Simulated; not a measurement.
# SrAs4Rh6, r2SCAN: a self-consistent calculation at fixed positions

Program: an electronic-structure code (development build), plane waves with its own PAW datasets. The cell is strained, with displaced atoms. It was generated, and needn't be a real material.

## Input

Lengths are in Å, energies in eV and positions fractional. Keys for the starting density, mixing and convergence are left out.

```yaml
crystal:
  lattice:
    - [7.230808, -0.038574, -0.013594]
    - [-3.64881, 6.045101, -0.002914]
    - [-0.007204, -0.005943, 3.648761]
  atoms:
    - { symbol: Sr, position: [0.008694, 0.001069, 0.986885] }
    - { symbol: As, position: [0.803312, 0.174733, 0.478732] }
    - { symbol: As, position: [0.359571, 0.189982, 0.507298] }
    - { symbol: As, position: [0.818382, 0.623304, 0.47819] }
    - { symbol: Rh, position: [0.532319, 0.464837, 0.95041] }
    - { symbol: Rh, position: [0.934011, 0.45182, 0.010047] }
    - { symbol: Rh, position: [0.534944, 0.089376, 0.018177] }
    - { symbol: As, position: [0.353804, 0.683131, 0.021099] }
    - { symbol: Rh, position: [0.177642, 0.789828, 0.516651] }
    - { symbol: Rh, position: [0.595788, 0.795549, 0.503635] }
    - { symbol: Rh, position: [0.211815, 0.412857, 0.474469] }
kpoints:
  mp_grid: { grid: [3, 3, 5], shift: [0.5, 0.0, 0.5] }
magnetization:
  spin_polarized: false
scf:
  occupations: { method: cold, width: 0.0449 }
  lower_state_search: "off"
hamiltonian:
  pseudopotentials: { kind: paw }
  xc: r2scan
basis:
  ecutwfc: 500
```

## Result

- Free energy: -61510.3162 eV per cell, -5591.8469 eV per atom (its zero depends on the PAW datasets)
- Energy extrapolated to zero smearing: -61510.3156 eV per cell
- Valence electrons: 172
- k-points at the start of the run: 23
- Spin: not polarised

Electrons near each atom are the smooth valence density's integral over a sphere (radii in Å: Sr 1.40, As 1.40, Rh 1.40). The spheres may overlap, only waves up to 11 Å⁻¹ are summed, and the values aren't ionic charges.

| Atom | Electrons |
|---|---|
| Sr 1 | 8.37 |
| As 2 | 14.75 |
| As 3 | 14.82 |
| As 4 | 14.74 |
| Rh 5 | 16.69 |
| Rh 6 | 16.61 |
| Rh 7 | 16.64 |
| As 8 | 14.98 |
| Rh 9 | 16.75 |
| Rh 10 | 16.84 |
| Rh 11 | 16.78 |

Long-wave Fourier components of the smooth valence density, as its integral over the cell times exp(-iG·r), in electrons:

| h k l | d, Å | Re | Im |
|---|---|---|---|
| 1 -1 0 | 6.230 | -14.3 | 2.71 |
| 1 0 0 | 6.170 | -16.5 | -3.86 |
| 0 1 0 | 6.026 | -17.2 | 2.52 |
| 0 0 1 | 3.649 | -17.2 | -2.35 |
| 2 -1 0 | 3.615 | -10.5 | -6.74 |
| 1 -2 0 | 3.528 | -5.26 | -2.16 |
| 1 1 0 | 3.495 | -5.33 | 2.23 |
| 1 -1 -1 | 3.151 | -16.1 | -8.69 |
| 1 0 -1 | 3.148 | -12.7 | 6.99 |
| 1 -1 1 | 3.146 | -7.22 | 2.26 |
| 1 0 1 | 3.134 | -10.9 | 0.95 |
| 0 1 -1 | 3.126 | -7.59 | -6.00 |
| 0 1 1 | 3.117 | -9.58 | -6.69 |
| 2 -2 0 | 3.115 | -4.19 | -9.53 |

This state isn't known to be the ground state.
